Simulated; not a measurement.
# I2Na2O4Cl4, PBE: a self-consistent calculation at fixed positions

Program: an electronic-structure code (development build), plane waves with its own PAW datasets. The cell is a known structure type with other elements put in, at an estimated volume. It was generated, and needn't be a real material.

## Input

Lengths are in Å, energies in eV and positions fractional. Keys for the starting density, mixing and convergence are left out.

```yaml
crystal:
  lattice:
    - [3.806154, 3.995563, 0.0]
    - [3.806154, -3.995563, 0.0]
    - [0.0, 0.0, -8.075504]
  atoms:
    - { symbol: I, position: [0.53831, 0.46169, 0.75] }
    - { symbol: I, position: [0.46169, 0.53831, 0.25] }
    - { symbol: Na, position: [0.0, 0.0, 0.0] }
    - { symbol: Na, position: [0.0, 0.0, 0.5] }
    - { symbol: O, position: [0.6881, 0.3119, 0.9388] }
    - { symbol: O, position: [0.3119, 0.6881, 0.4388] }
    - { symbol: O, position: [0.3119, 0.6881, 0.0612] }
    - { symbol: O, position: [0.6881, 0.3119, 0.5612] }
    - { symbol: Cl, position: [0.248, 0.1736, 0.75] }
    - { symbol: Cl, position: [0.752, 0.8264, 0.25] }
    - { symbol: Cl, position: [0.1736, 0.248, 0.25] }
    - { symbol: Cl, position: [0.8264, 0.752, 0.75] }
kpoints:
  mp_grid: { grid: [3, 3, 3], shift: [0.5, 0.5, 0.0] }
magnetization:
  spin_polarized: false
scf:
  occupations: { method: gaussian, width: 0.0412 }
  lower_state_search: "off"
hamiltonian:
  pseudopotentials: { kind: paw }
  xc: pbe
basis:
  ecutwfc: 420
```

## Result

- Free energy: -24580.8080 eV per cell, -2048.4007 eV per atom (its zero depends on the PAW datasets)
- Energy extrapolated to zero smearing: -24580.8080 eV per cell
- Valence electrons: 104
- k-points at the start of the run: 8
- Spin: not polarised

Electrons near each atom are the smooth valence density's integral over a sphere (radii in Å: I 1.40, Na 1.40, O 0.95, Cl 1.28). The spheres may overlap, only waves up to 11 Å⁻¹ are summed, and the values aren't ionic charges.

| Atom | Electrons |
|---|---|
| I 1 | 15.56 |
| I 2 | 15.56 |
| Na 3 | 8.36 |
| Na 4 | 8.36 |
| O 5 | 5.58 |
| O 6 | 5.58 |
| O 7 | 5.58 |
| O 8 | 5.58 |
| Cl 9 | 6.42 |
| Cl 10 | 6.42 |
| Cl 11 | 6.42 |
| Cl 12 | 6.42 |

Long-wave Fourier components of the smooth valence density, as its integral over the cell times exp(-iG·r), in electrons:

| h k l | d, Å | Re | Im |
|---|---|---|---|
| 0 1 0 | 5.512 | -14.2 | 0.00 |
| 1 0 0 | 5.512 | -14.2 | 0.00 |
| 0 1 1 | 4.553 | 12.5 | 0.00 |
| 0 1 -1 | 4.553 | -12.5 | 0.00 |
| 1 0 1 | 4.553 | -12.5 | 0.00 |
| 1 0 -1 | 4.553 | 12.5 | 0.00 |
| 0 0 2 | 4.038 | -13.5 | 0.00 |
| 1 -1 0 | 3.996 | 37.9 | 0.00 |
| 1 1 0 | 3.806 | 41.7 | 0.00 |
| 1 -1 1 | 3.581 | 23.1 | 0.00 |
| 1 -1 -1 | 3.581 | -23.1 | 0.00 |
| 0 1 2 | 3.257 | 25.3 | 0.00 |
| 0 1 -2 | 3.257 | 25.3 | 0.00 |
| 1 0 2 | 3.257 | 25.3 | 0.00 |

This state isn't known to be the ground state.
